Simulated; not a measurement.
# Mn4S4, r2SCAN with spin-orbit coupling: a self-consistent calculation at fixed positions

Program: an electronic-structure code (development build), plane waves with its own PAW datasets. The cell is a known structure type with other elements put in, at an estimated volume. It was generated, and needn't be a real material.

## Input

Lengths are in Å, energies in eV and positions fractional. Keys for the starting density, mixing and convergence are left out.

```yaml
crystal:
  lattice:
    - [3.870362, 0.0, 0.0]
    - [-1.935181, 3.351837, 0.0]
    - [0.0, 0.0, 12.676102]
  atoms:
    - { symbol: Mn, position: [0.0, 0.0, 0.0], spin: 4.5, spin_axis: [0.0, 0.0, 1.0] }
    - { symbol: Mn, position: [0.0, 0.0, 0.5], spin: -4.5, spin_axis: [0.0, 0.0, 1.0] }
    - { symbol: Mn, position: [0.33333, 0.66667, 0.25], spin: 4.5, spin_axis: [0.0, 0.0, 1.0] }
    - { symbol: Mn, position: [0.66666, 0.33333, 0.75], spin: -4.5, spin_axis: [0.0, 0.0, 1.0] }
    - { symbol: S, position: [0.0, 0.0, 0.1875] }
    - { symbol: S, position: [0.0, 0.0, 0.6875] }
    - { symbol: S, position: [0.33333, 0.66667, 0.4375] }
    - { symbol: S, position: [0.66666, 0.33333, 0.9375] }
kpoints:
  mp_grid: { grid: [5, 5, 2], shift: [0.0, 0.0, 0.5] }
magnetization:
  noncollinear: true
  spin_orbit: true
scf:
  occupations: { method: fermi_dirac, width: 0.046 }
hamiltonian:
  pseudopotentials: { kind: paw_fr }
  xc: r2scan
basis:
  ecutwfc: 500
```

## Result

- Free energy: -19241.8386 eV per cell, -2405.2298 eV per atom (its zero depends on the PAW datasets)
- Energy extrapolated to zero smearing: -19241.8386 eV per cell
- Valence electrons: 84
- k-points at the start of the run: 7
- Spin: spinor wavefunctions
- Total spin moment of the cell: about (0.0, 0.0, 0.0) μB

Electrons near each atom are the smooth valence density's integral over a sphere (radii in Å: Mn 1.40, S 1.32). The spheres may overlap, only waves up to 11 Å⁻¹ are summed, and the values aren't ionic charges. The spin moments are the program's own, under a smooth weight round each atom that overlaps its neighbours', so an atom can show some of a neighbour's spin and they needn't add up to the total.

| Atom | Electrons | Spin moment (x, y, z), μB |
|---|---|---|
| Mn 1 | 14.20 | 0.00, 0.00, 4.10 |
| Mn 2 | 14.20 | 0.00, 0.00, -4.10 |
| Mn 3 | 14.20 | 0.00, 0.00, 4.10 |
| Mn 4 | 14.20 | 0.00, 0.00, -4.10 |
| S 5 | 5.59 | 0.00, 0.00, 0.27 |
| S 6 | 5.59 | 0.00, 0.00, -0.27 |
| S 7 | 5.58 | 0.00, 0.00, -0.14 |
| S 8 | 5.58 | 0.00, 0.00, 0.14 |

Long-wave Fourier components of the smooth valence density, as its integral over the cell times exp(-iG·r), in electrons:

| h k l | d, Å | Re | Im |
|---|---|---|---|
| 0 1 0 | 3.352 | 14.1 | 0.00 |
| 1 0 0 | 3.352 | 14.1 | 0.00 |
| 1 -1 0 | 3.352 | 14.1 | 0.00 |
| 1 0 1 | 3.240 | -20.6 | 4.90 |
| 1 0 -1 | 3.240 | 20.6 | 4.90 |
| 0 1 1 | 3.240 | 20.6 | -4.90 |
| 0 1 -1 | 3.240 | -20.6 | -4.90 |
| 1 -1 1 | 3.240 | 20.6 | -4.90 |
| 1 -1 -1 | 3.240 | -20.6 | -4.90 |
| 0 0 4 | 3.169 | 42.5 | 11.8 |
| 0 1 2 | 2.963 | 25.2 | -5.59 |
| 0 1 -2 | 2.963 | 25.2 | 5.59 |
| 1 0 2 | 2.963 | 25.2 | -5.59 |
| 1 0 -2 | 2.963 | 25.2 | 5.59 |

This state isn't known to be the ground state.
